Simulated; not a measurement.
# Y2Cl2Mo2O8, a composed functional: a self-consistent calculation at fixed positions

Program: an electronic-structure code (development build), plane waves with its own PAW datasets. The cell matches entry 4304780 of the Crystallography Open Database, at 0.998 times its volume per atom.

## Input

Lengths are in Å, energies in eV and positions fractional. Keys for the starting density, mixing and convergence are left out.

```yaml
crystal:
  lattice:
    - [5.092191, 3.601293, 0.0]
    - [5.092191, -3.601293, 0.0]
    - [2.006154, 0.0, -6.508962]
  atoms:
    - { symbol: "Y", position: [0.22105, 0.22105, 0.88962] }
    - { symbol: "Y", position: [0.77895, 0.77895, 0.11038] }
    - { symbol: Cl, position: [0.00979, 0.00979, 0.23778] }
    - { symbol: Cl, position: [0.99021, 0.99021, 0.76222] }
    - { symbol: Mo, position: [0.36315, 0.36315, 0.2692] }
    - { symbol: Mo, position: [0.63685, 0.63685, 0.7308] }
    - { symbol: O, position: [0.2958, 0.2958, 0.5338] }
    - { symbol: O, position: [0.7042, 0.7042, 0.4662] }
    - { symbol: O, position: [0.4583, 0.4583, 0.797] }
    - { symbol: O, position: [0.5417, 0.5417, 0.203] }
    - { symbol: O, position: [0.50958, 0.88778, 0.8468] }
    - { symbol: O, position: [0.11222, 0.49042, 0.1532] }
    - { symbol: O, position: [0.49042, 0.11222, 0.1532] }
    - { symbol: O, position: [0.88778, 0.50958, 0.8468] }
kpoints:
  mp_grid: { grid: [3, 3, 3], shift: [0.0, 0.0, 0.0] }
magnetization:
  spin_polarized: false
scf:
  occupations: { method: fermi_dirac }
  lower_state_search: "off"
hamiltonian:
  pseudopotentials: { kind: paw }
  xc: { exchange: { rpbe: 0.26, pbe: 0.74 }, correlation: pbesol }
basis:
  ecutwfc: 420
```

## Result

- Free energy: -24383.1452 eV per cell, -1741.6532 eV per atom (its zero depends on the PAW datasets)
- Energy extrapolated to zero smearing: -24383.1452 eV per cell
- Valence electrons: 112
- k-points at the start of the run: 10
- Spin: not polarised

Electrons near each atom are the smooth valence density's integral over a sphere (radii in Å: Y 1.40, Cl 1.28, Mo 1.40, O 0.95). The spheres may overlap, only waves up to 11 Å⁻¹ are summed, and the values aren't ionic charges.

| Atom | Electrons |
|---|---|
| Y 1 | 8.84 |
| Y 2 | 8.84 |
| Cl 3 | 6.27 |
| Cl 4 | 6.27 |
| Mo 5 | 14.54 |
| Mo 6 | 14.54 |
| O 7 | 5.78 |
| O 8 | 5.78 |
| O 9 | 5.78 |
| O 10 | 5.78 |
| O 11 | 5.78 |
| O 12 | 5.78 |
| O 13 | 5.78 |
| O 14 | 5.78 |

Long-wave Fourier components of the smooth valence density, as its integral over the cell times exp(-iG·r), in electrons:

| h k l | d, Å | Re | Im |
|---|---|---|---|
| 0 0 1 | 6.509 | 16.9 | 0.00 |
| 0 1 0 | 5.790 | -16.6 | 0.00 |
| 1 0 0 | 5.790 | -16.6 | 0.00 |
| 1 1 0 | 4.866 | -23.6 | 0.00 |
| 0 1 1 | 4.760 | -5.06 | 0.00 |
| 1 0 1 | 4.760 | -5.06 | 0.00 |
| 1 1 1 | 4.601 | 18.5 | 0.00 |
| 0 1 -1 | 3.993 | 10.3 | 0.00 |
| 1 0 -1 | 3.993 | 10.3 | 0.00 |
| 1 -1 0 | 3.601 | 44.4 | 0.00 |
| 1 1 -1 | 3.442 | -28.1 | 0.00 |
| 0 0 2 | 3.255 | -27.1 | 0.00 |
| 1 1 2 | 3.171 | -5.63 | 0.00 |
| 1 -1 1 | 3.151 | -6.78 | 0.00 |

This state isn't known to be the ground state.
